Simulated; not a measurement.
# BaGd2NiO5, PBEsol: a self-consistent calculation at fixed positions

Program: an electronic-structure code (development build), plane waves with its own PAW datasets. The cell is strained, with displaced atoms. It was generated, and needn't be a real material.

## Input

Lengths are in Å, energies in eV and positions fractional. Keys for the starting density, mixing and convergence are left out.

```yaml
crystal:
  lattice:
    - [0.05122, 5.781065, -0.064207]
    - [3.819703, 0.033274, -0.001415]
    - [1.937606, 2.970407, -6.005624]
  atoms:
    - { symbol: Ba, position: [0.00413, 0.029418, 0.005573] }
    - { symbol: Gd, position: [0.718238, 0.214795, 0.582658] }
    - { symbol: Gd, position: [0.370961, 0.857094, 0.37797] }
    - { symbol: Ni, position: [0.482815, 0.528478, 0.022542] }
    - { symbol: O, position: [0.139454, 0.322156, 0.29364] }
    - { symbol: O, position: [0.617524, 0.396486, 0.295493] }
    - { symbol: O, position: [0.888559, 0.699403, 0.684461] }
    - { symbol: O, position: [0.415451, 0.674569, 0.683463] }
    - { symbol: O, position: [0.471336, 0.926964, 0.014029] }
kpoints:
  mp_grid: { grid: [4, 5, 3], shift: [0.0, 0.0, 0.0] }
magnetization:
  spin_polarized: false
scf:
  occupations: { method: fermi_dirac }
  lower_state_search: "off"
hamiltonian:
  pseudopotentials: { kind: paw }
  xc: pbesol
basis:
  ecutwfc: 420
```

## Result

- Free energy: -32921.6175 eV per cell, -3657.9575 eV per atom (its zero depends on the PAW datasets)
- Energy extrapolated to zero smearing: -32920.8297 eV per cell
- Valence electrons: 94
- k-points at the start of the run: 31
- Spin: not polarised

Electrons near each atom are the smooth valence density's integral over a sphere (radii in Å: Ba 1.40, Gd 1.40, Ni 1.38, O 0.95). The spheres may overlap, only waves up to 11 Å⁻¹ are summed, and the values aren't ionic charges.

| Atom | Electrons |
|---|---|
| Ba 1 | 7.34 |
| Gd 2 | 15.95 |
| Gd 3 | 16.09 |
| Ni 4 | 18.96 |
| O 5 | 5.60 |
| O 6 | 5.65 |
| O 7 | 5.54 |
| O 8 | 5.59 |
| O 9 | 5.95 |

Long-wave Fourier components of the smooth valence density, as its integral over the cell times exp(-iG·r), in electrons:

| h k l | d, Å | Re | Im |
|---|---|---|---|
| 0 0 1 | 5.972 | -2.70 | -6.58 |
| 1 0 1 | 5.247 | -20.5 | 0.22 |
| 1 0 0 | 5.159 | -28.8 | 1.03 |
| 0 1 1 | 3.638 | -12.5 | 5.64 |
| 0 1 0 | 3.637 | -5.22 | 3.32 |
| 1 0 2 | 3.312 | 3.13 | 1.54 |
| 1 0 -1 | 3.246 | 5.90 | -12.9 |
| 1 1 1 | 3.212 | -8.09 | 1.98 |
| 1 -1 0 | 3.161 | -5.25 | 6.94 |
| 0 0 2 | 2.986 | 12.7 | -5.24 |
| 2 0 1 | 2.890 | 21.1 | -4.20 |
| 1 1 2 | 2.844 | 30.3 | -10.8 |
| 1 1 0 | 2.814 | 23.2 | -11.4 |
| 1 -1 1 | 2.807 | 26.4 | 3.73 |

This state isn't known to be the ground state.
